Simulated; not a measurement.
# Eu2Si2K2S8, a composed functional: a self-consistent calculation at fixed positions

Program: an electronic-structure code (development build), plane waves with its own PAW datasets. The cell matches entry 4319634 of the Crystallography Open Database, at 1.007 times its volume per atom.

## Input

Lengths are in Å, energies in eV and positions fractional. Keys for the starting density, mixing and convergence are left out.

```yaml
crystal:
  lattice:
    - [6.441565, 0.0, 0.0]
    - [0.0, 6.597943, 0.0]
    - [-2.629213, 0.0, 8.174322]
  atoms:
    - { symbol: Eu, position: [0.27007, 0.21137, 0.44926] }
    - { symbol: Eu, position: [0.72993, 0.71137, 0.55074] }
    - { symbol: Si, position: [0.7165, 0.1785, 0.32] }
    - { symbol: Si, position: [0.2835, 0.6785, 0.68] }
    - { symbol: K, position: [0.2251, 0.1914, 0.934] }
    - { symbol: K, position: [0.7749, 0.6914, 0.066] }
    - { symbol: S, position: [0.4811, 0.9418, 0.7095] }
    - { symbol: S, position: [0.5189, 0.4418, 0.2905] }
    - { symbol: S, position: [0.5205, 0.4424, 0.7267] }
    - { symbol: S, position: [0.4795, 0.9424, 0.2733] }
    - { symbol: S, position: [0.9116, 0.1777, 0.1645] }
    - { symbol: S, position: [0.0884, 0.6777, 0.8355] }
    - { symbol: S, position: [0.0858, 0.6324, 0.4343] }
    - { symbol: S, position: [0.9142, 0.1324, 0.5657] }
kpoints:
  mp_grid: { grid: [3, 3, 3], shift: [0.5, 0.0, 0.0] }
magnetization:
  spin_polarized: false
scf:
  occupations: { method: fermi_dirac }
  lower_state_search: standard
hamiltonian:
  pseudopotentials: { kind: paw }
  xc: { exchange: r2scan, correlation: pbe }
basis:
  ecutwfc: 500
```

## Result

- Free energy: -29177.6960 eV per cell, -2084.1211 eV per atom (its zero depends on the PAW datasets)
- Energy extrapolated to zero smearing: -29177.6948 eV per cell
- Valence electrons: 108
- k-points at the start of the run: 10
- Spin: not polarised

Electrons near each atom are the smooth valence density's integral over a sphere (radii in Å: Eu 1.40, Si 1.40, K 1.40, S 1.32). The spheres may overlap, only waves up to 11 Å⁻¹ are summed, and the values aren't ionic charges.

| Atom | Electrons |
|---|---|
| Eu 1 | 14.57 |
| Eu 2 | 14.57 |
| Si 3 | 4.19 |
| Si 4 | 4.19 |
| K 5 | 7.82 |
| K 6 | 7.82 |
| S 7 | 5.52 |
| S 8 | 5.52 |
| S 9 | 5.50 |
| S 10 | 5.50 |
| S 11 | 5.49 |
| S 12 | 5.49 |
| S 13 | 5.50 |
| S 14 | 5.50 |

Long-wave Fourier components of the smooth valence density, as the integral over the cell of the density times exp(-iG·r), in electrons:

| h k l | d, Å | Re | Im |
|---|---|---|---|
| 0 0 1 | 8.174 | -25.8 | 0.00 |
| 1 0 0 | 6.132 | -5.16 | 0.00 |
| 1 0 -1 | 5.838 | 2.03 | 0.00 |
| 0 1 1 | 5.134 | -11.2 | -3.13 |
| 0 1 -1 | 5.134 | 11.2 | 3.13 |
| 1 1 0 | 4.492 | -24.6 | -5.92 |
| 1 -1 0 | 4.492 | 24.6 | -5.92 |
| 1 1 -1 | 4.372 | 10.1 | -0.91 |
| 1 -1 -1 | 4.372 | -10.1 | -0.91 |
| 1 0 1 | 4.312 | 8.51 | 0.00 |
| 0 0 2 | 4.087 | 12.4 | 0.00 |
| 1 0 -2 | 4.015 | -11.8 | 0.00 |
| 1 1 1 | 3.610 | 7.60 | -0.22 |
| 1 -1 1 | 3.610 | -7.60 | -0.22 |

This state isn't known to be the ground state. Spin polarisation was switched off, and a magnetic state may lie much lower.
